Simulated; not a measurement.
# Zn4Y4, r2SCAN: a self-consistent calculation at fixed positions

Program: an electronic-structure code (development build), plane waves with its own PAW datasets. The cell is strained, with displaced atoms. It was generated, and needn't be a real material.

## Input

Lengths are in Å, energies in eV and positions fractional. Keys for the starting density, mixing and convergence are left out.

```yaml
crystal:
  lattice:
    - [3.366892, -0.041496, -3.615595]
    - [-0.030599, 6.947693, 0.052393]
    - [3.499493, 0.010897, 3.748196]
  atoms:
    - { symbol: Zn, position: [0.996511, 0.233182, 0.478802] }
    - { symbol: Zn, position: [0.982113, 0.690618, 0.502299] }
    - { symbol: Zn, position: [0.474471, 0.231826, 0.95141] }
    - { symbol: Zn, position: [0.467978, 0.745857, 0.04011] }
    - { symbol: "Y", position: [0.05471, 0.997652, 0.021044] }
    - { symbol: "Y", position: [0.02386, 0.516497, 0.015914] }
    - { symbol: "Y", position: [0.523302, 0.008385, 0.518832] }
    - { symbol: "Y", position: [0.476386, 0.488078, 0.50095] }
kpoints:
  mp_grid: { grid: [4, 3, 4], shift: [0.5, 0.0, 0.0] }
magnetization:
  spin_polarized: false
scf:
  occupations: { method: gaussian, width: 0.0224 }
  lower_state_search: "off"
hamiltonian:
  pseudopotentials: { kind: paw }
  xc: r2scan
basis:
  ecutwfc: 500
```

## Result

- Free energy: -28743.1685 eV per cell, -3592.8961 eV per atom (its zero depends on the PAW datasets)
- Energy extrapolated to zero smearing: -28743.1671 eV per cell
- Valence electrons: 92
- k-points at the start of the run: 24
- Spin: not polarised

Electrons near each atom are the smooth valence density's integral over a sphere (radii in Å: Zn 1.40, Y 1.40). The spheres may overlap, only waves up to 11 Å⁻¹ are summed, and the values aren't ionic charges.

| Atom | Electrons |
|---|---|
| Zn 1 | 11.36 |
| Zn 2 | 11.36 |
| Zn 3 | 11.39 |
| Zn 4 | 11.38 |
| Y 5 | 8.92 |
| Y 6 | 8.93 |
| Y 7 | 8.87 |
| Y 8 | 8.89 |

Long-wave Fourier components of the smooth valence density, as its integral over the cell times exp(-iG·r), in electrons:

| h k l | d, Å | Re | Im |
|---|---|---|---|
| 0 1 0 | 6.947 | -1.85 | -0.73 |
| 0 0 1 | 5.115 | -0.76 | -1.58 |
| 1 0 0 | 4.928 | -0.11 | -6.28 |
| 0 1 1 | 4.126 | 7.54 | 3.28 |
| 0 1 -1 | 4.112 | -0.66 | 1.71 |
| 1 -1 0 | 4.051 | -3.40 | -0.81 |
| 1 1 0 | 3.988 | -3.91 | 1.25 |
| 1 0 -1 | 3.680 | -11.0 | -3.80 |
| 0 2 0 | 3.474 | -9.67 | -11.6 |
| 1 0 1 | 3.431 | -12.4 | -11.0 |
| 1 -1 -1 | 3.272 | -5.90 | -2.46 |
| 1 1 -1 | 3.232 | 8.72 | 0.08 |
| 1 -1 1 | 3.088 | 5.71 | -3.08 |
| 1 1 1 | 3.065 | -3.63 | -4.10 |

This state isn't known to be the ground state.
